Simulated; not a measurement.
# P2I3, a composed functional: a self-consistent calculation at fixed positions

Program: an electronic-structure code (development build), plane waves with its own PAW datasets. The cell is a crystal's, with a point defect. It was generated, and needn't be a real material.

## Input

Lengths are in Å, energies in eV and positions fractional. Keys for the starting density, mixing and convergence are left out.

```yaml
crystal:
  lattice:
    - [4.518123, 0.019368, 0.038489]
    - [1.050274, 7.102627, -0.017689]
    - [2.133757, 0.896598, 7.060948]
  atoms:
    - { symbol: P, position: [0.612247, 0.131377, 0.959194] }
    - { symbol: P, position: [0.409579, 0.870303, 0.024604] }
    - { symbol: I, position: [0.396682, 0.238461, 0.673782] }
    - { symbol: I, position: [0.215736, 0.318015, 0.193079] }
    - { symbol: I, position: [0.813577, 0.693849, 0.820612] }
kpoints:
  mp_grid: { grid: [3, 2, 2], shift: [0, 0, 0] }
magnetization:
  spin_polarized: false
scf:
  occupations: { method: gaussian, width: 0.0222 }
hamiltonian:
  pseudopotentials: { kind: paw }
  xc:
    exchange: hjs_pbesol
    correlation: pbesol
    exx: { coeff: 0.29, omega: 0.244 }
basis:
  ecutwfc: 420
```

## Result

The hybrid ran on the mesh above. Its free energy and density were then corrected to a 4×3×3 mesh, by adding the change that a PBEsol run showed between the two meshes.

- Free energy: -23878.8519 eV per cell, -4775.7704 eV per atom (its zero depends on the PAW datasets)
- Valence electrons: 61
- k-points at the start of the run: 8
- Spin: not polarised

Electrons near each atom are the smooth valence density's integral over a sphere (radii in Å: P 1.39, I 1.40). The spheres may overlap, only waves up to 11 Å⁻¹ are summed, and the values aren't ionic charges.

| Atom | Electrons |
|---|---|
| P 1 | 4.49 |
| P 2 | 4.52 |
| I 3 | 15.05 |
| I 4 | 15.07 |
| I 5 | 15.11 |

Long-wave Fourier components of the smooth valence density, as its integral over the cell times exp(-iG·r), in electrons:

| h k l | d, Å | Re | Im |
|---|---|---|---|
| 0 0 1 | 7.046 | 12.8 | 13.4 |
| 0 1 0 | 7.046 | -4.86 | -14.8 |
| 0 1 1 | 5.315 | -10.4 | 9.93 |
| 0 1 -1 | 4.705 | 9.69 | 5.23 |
| 1 0 0 | 4.290 | -7.19 | -8.19 |
| 1 0 1 | 4.224 | -12.7 | -2.83 |
| 1 1 1 | 3.951 | -13.7 | -10.2 |
| 1 1 0 | 3.857 | -32.3 | 12.1 |
| 0 0 2 | 3.523 | -18.3 | -7.60 |
| 0 2 0 | 3.523 | -27.8 | -0.36 |
| 1 -1 0 | 3.498 | 19.3 | -10.2 |
| 1 -1 1 | 3.365 | 21.1 | 7.83 |
| 0 1 2 | 3.316 | -14.3 | 7.18 |
| 0 2 1 | 3.316 | 15.0 | -9.63 |

This state isn't known to be the ground state.
